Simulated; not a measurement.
# AuK2S2O8, a composed functional: a self-consistent calculation at fixed positions

Program: an electronic-structure code (development build), plane waves with its own PAW datasets. The cell is a known structure type with other elements put in, then strained and with its atoms displaced. It was generated, and needn't be a real material.

## Input

Lengths are in Å, energies in eV and positions fractional. Keys for the starting density, mixing and convergence are left out.

```yaml
crystal:
  lattice:
    - [2.020965, -5.167775, -0.020672]
    - [0.045581, 2.973026, -4.671576]
    - [5.692573, 5.171965, -0.051223]
  atoms:
    - { symbol: Au, position: [0.994827, 0.99512, 0.00382] }
    - { symbol: K, position: [0.200659, 0.794246, 0.61139] }
    - { symbol: K, position: [0.797864, 0.207487, 0.384443] }
    - { symbol: S, position: [0.398887, 0.591842, 0.211457] }
    - { symbol: S, position: [0.597054, 0.40108, 0.788416] }
    - { symbol: O, position: [0.334392, 0.667334, 0.001885] }
    - { symbol: O, position: [0.66112, 0.332263, 0.993043] }
    - { symbol: O, position: [0.276288, 0.250646, 0.309594] }
    - { symbol: O, position: [0.753153, 0.720981, 0.313823] }
    - { symbol: O, position: [0.281512, 0.715685, 0.312221] }
    - { symbol: O, position: [0.717537, 0.74338, 0.685946] }
    - { symbol: O, position: [0.712265, 0.280745, 0.686826] }
    - { symbol: O, position: [0.246072, 0.276041, 0.687691] }
kpoints:
  mp_grid: { grid: [4, 4, 3], shift: [0.5, 0.5, 0.0] }
magnetization:
  spin_polarized: false
scf:
  occupations: { method: gaussian, width: 0.0301 }
  lower_state_search: "off"
hamiltonian:
  pseudopotentials: { kind: paw }
  xc: { exchange: { pbe: 0.62, b88: 0.38 }, correlation: pbe }
basis:
  ecutwfc: 420
```

## Result

- Free energy: -22587.5819 eV per cell, -1737.5063 eV per atom (its zero depends on the PAW datasets)
- Energy extrapolated to zero smearing: -22587.5786 eV per cell
- Valence electrons: 97
- k-points at the start of the run: 24
- Spin: not polarised

Electrons near each atom are the smooth valence density's integral over a sphere (radii in Å: Au 1.40, K 1.40, S 1.32, O 0.95). The spheres may overlap, only waves up to 11 Å⁻¹ are summed, and the values aren't ionic charges.

| Atom | Electrons |
|---|---|
| Au 1 | 17.33 |
| K 2 | 7.88 |
| K 3 | 7.88 |
| S 4 | 8.11 |
| S 5 | 8.37 |
| O 6 | 5.88 |
| O 7 | 5.94 |
| O 8 | 5.68 |
| O 9 | 5.59 |
| O 10 | 5.66 |
| O 11 | 5.67 |
| O 12 | 5.68 |
| O 13 | 5.60 |

Long-wave Fourier components of the smooth valence density, as its integral over the cell times exp(-iG·r), in electrons:

| h k l | d, Å | Re | Im |
|---|---|---|---|
| 0 0 1 | 6.972 | 5.81 | -0.42 |
| 1 0 0 | 4.713 | 3.51 | 0.28 |
| 1 -1 -1 | 4.677 | 2.31 | 0.49 |
| 0 1 0 | 4.672 | 3.01 | 0.26 |
| 0 1 1 | 4.405 | 12.4 | -0.14 |
| 1 0 -1 | 4.362 | 12.0 | 1.13 |
| 1 -1 0 | 4.343 | 12.3 | -0.31 |
| 1 0 1 | 3.567 | 0.99 | -0.50 |
| 1 -1 -2 | 3.546 | 1.79 | 0.94 |
| 0 1 -1 | 3.508 | 1.76 | 0.47 |
| 0 0 2 | 3.486 | -1.11 | -0.47 |
| 0 1 2 | 3.188 | 19.9 | 0.20 |
| 1 0 -2 | 3.142 | 19.4 | 0.94 |
| 1 -1 1 | 3.139 | 20.0 | -0.12 |

This state isn't known to be the ground state.
